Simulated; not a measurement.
# Ir3PrB2, a composed functional: a self-consistent calculation at fixed positions

Program: an electronic-structure code (development build), plane waves with its own PAW datasets. The cell matches entry 1510724 of the Crystallography Open Database, at 1.010 times its volume per atom.

## Input

Lengths are in Å, energies in eV and positions fractional. Keys for the starting density, mixing and convergence are left out.

```yaml
crystal:
  lattice:
    - [2.764847, 4.788852, 0.0]
    - [-2.764847, 4.788852, 0.0]
    - [0.0, 0.0, 3.113909]
  atoms:
    - { symbol: Ir, position: [0.5, 0.5, 0.5] }
    - { symbol: Ir, position: [0.5, 0.0, 0.5] }
    - { symbol: Ir, position: [0.0, 0.5, 0.5] }
    - { symbol: Pr, position: [0.0, 0.0, 0.0] }
    - { symbol: B, position: [0.3333, 0.3334, 0.0] }
    - { symbol: B, position: [0.6666, 0.6667, 0.0] }
kpoints:
  mp_grid: { grid: [4, 4, 6], shift: [0.0, 0.0, 0.5] }
magnetization:
  spin_polarized: false
scf:
  occupations: { method: fermi_dirac, width: 0.1038 }
  lower_state_search: "off"
hamiltonian:
  pseudopotentials: { kind: paw }
  xc: { exchange: b88, correlation: pbe }
basis:
  ecutwfc: 420
```

## Result

- Free energy: -43201.3903 eV per cell, -7200.2317 eV per atom (its zero depends on the PAW datasets)
- Energy extrapolated to zero smearing: -43201.1730 eV per cell
- Valence electrons: 70
- k-points at the start of the run: 21
- Spin: not polarised

Electrons near each atom are the smooth valence density's integral over a sphere (radii in Å: Ir 1.40, Pr 1.40, B 1.15). The spheres may overlap, only waves up to 11 Å⁻¹ are summed, and the values aren't ionic charges.

| Atom | Electrons |
|---|---|
| Ir 1 | 16.28 |
| Ir 2 | 16.28 |
| Ir 3 | 16.28 |
| Pr 4 | 10.53 |
| B 5 | 3.12 |
| B 6 | 3.12 |

Long-wave Fourier components of the smooth valence density, as the integral over the cell of the density times exp(-iG·r), in electrons:

| h k l | d, Å | Re | Im |
|---|---|---|---|
| 0 1 0 | 4.789 | -6.74 | 0.00 |
| 1 0 0 | 4.789 | -6.74 | 0.00 |
| 1 1 0 | 4.789 | -6.74 | 0.00 |
| 0 0 1 | 3.114 | -22.1 | 0.00 |
| 1 -1 0 | 2.765 | -2.05 | 0.00 |
| 1 2 0 | 2.765 | -2.05 | 0.00 |
| 2 1 0 | 2.765 | -2.05 | 0.00 |
| 0 1 1 | 2.611 | 11.9 | 0.00 |
| 0 1 -1 | 2.611 | 11.9 | 0.00 |
| 1 0 1 | 2.611 | 11.9 | 0.00 |
| 1 0 -1 | 2.611 | 11.9 | 0.00 |
| 1 1 1 | 2.611 | 11.9 | 0.00 |
| 1 1 -1 | 2.611 | 11.9 | 0.00 |
| 0 2 0 | 2.394 | 25.6 | 0.00 |

This state isn't known to be the ground state. Spin polarisation was switched off, and a magnetic state may lie much lower.
